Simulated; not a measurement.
# B2La2Ru2Ni2, r2SCAN: a self-consistent calculation at fixed positions

Program: an electronic-structure code (development build), plane waves with its own PAW datasets. The cell is a known structure type with other elements put in, at an estimated volume. It was generated, and needn't be a real material.

## Input

Lengths are in Å, energies in eV and positions fractional. Keys for the starting density, mixing and convergence are left out.

```yaml
crystal:
  lattice:
    - [3.922084, 0.0, 0.0]
    - [0.0, 3.922084, 0.0]
    - [0.0, 0.0, 8.033438]
  atoms:
    - { symbol: B, position: [0.75, 0.75, 0.44] }
    - { symbol: B, position: [0.25, 0.25, 0.56] }
    - { symbol: La, position: [0.25, 0.25, 0.17] }
    - { symbol: La, position: [0.75, 0.75, 0.83] }
    - { symbol: Ru, position: [0.75, 0.75, 0.18] }
    - { symbol: Ru, position: [0.25, 0.25, 0.82] }
    - { symbol: Ni, position: [0.75, 0.25, 0.5] }
    - { symbol: Ni, position: [0.25, 0.75, 0.5] }
kpoints:
  mp_grid: { grid: [5, 5, 3], shift: [0.5, 0.5, 0.0] }
magnetization:
  spin_polarized: false
scf:
  occupations: { method: methfessel_paxton, width: 0.0173 }
  lower_state_search: "off"
hamiltonian:
  pseudopotentials: { kind: paw }
  xc: r2scan
basis:
  ecutwfc: 500
```

## Result

- Free energy: -36314.5251 eV per cell, -4539.3156 eV per atom (its zero depends on the PAW datasets)
- Energy extrapolated to zero smearing: -36314.5252 eV per cell
- Valence electrons: 96
- k-points at the start of the run: 12
- Spin: not polarised

Electrons near each atom are the smooth valence density's integral over a sphere (radii in Å: B 1.15, La 1.40, Ru 1.40, Ni 1.38). The spheres may overlap, only waves up to 11 Å⁻¹ are summed, and the values aren't ionic charges.

| Atom | Electrons |
|---|---|
| B 1 | 3.02 |
| B 2 | 3.02 |
| La 3 | 8.50 |
| La 4 | 8.50 |
| Ru 5 | 15.50 |
| Ru 6 | 15.50 |
| Ni 7 | 18.13 |
| Ni 8 | 18.13 |

Long-wave Fourier components of the smooth valence density, as its integral over the cell times exp(-iG·r), in electrons:

| h k l | d, Å | Re | Im |
|---|---|---|---|
| 0 0 1 | 8.033 | -17.8 | 0.00 |
| 0 0 2 | 4.017 | 11.5 | 0.00 |
| 0 1 1 | 3.525 | 12.3 | 0.00 |
| 0 1 -1 | 3.525 | -12.3 | 0.00 |
| 1 0 1 | 3.525 | 12.3 | 0.00 |
| 1 0 -1 | 3.525 | -12.3 | 0.00 |
| 0 1 2 | 2.806 | 6.39 | 0.00 |
| 0 1 -2 | 2.806 | -6.39 | 0.00 |
| 1 0 2 | 2.806 | 6.39 | 0.00 |
| 1 0 -2 | 2.806 | -6.39 | 0.00 |
| 1 1 0 | 2.773 | -1.08 | 0.00 |
| 1 -1 0 | 2.773 | 1.08 | 0.00 |
| 0 0 3 | 2.678 | -50.1 | 0.00 |
| 1 1 1 | 2.622 | -33.5 | 0.00 |

This state isn't known to be the ground state.
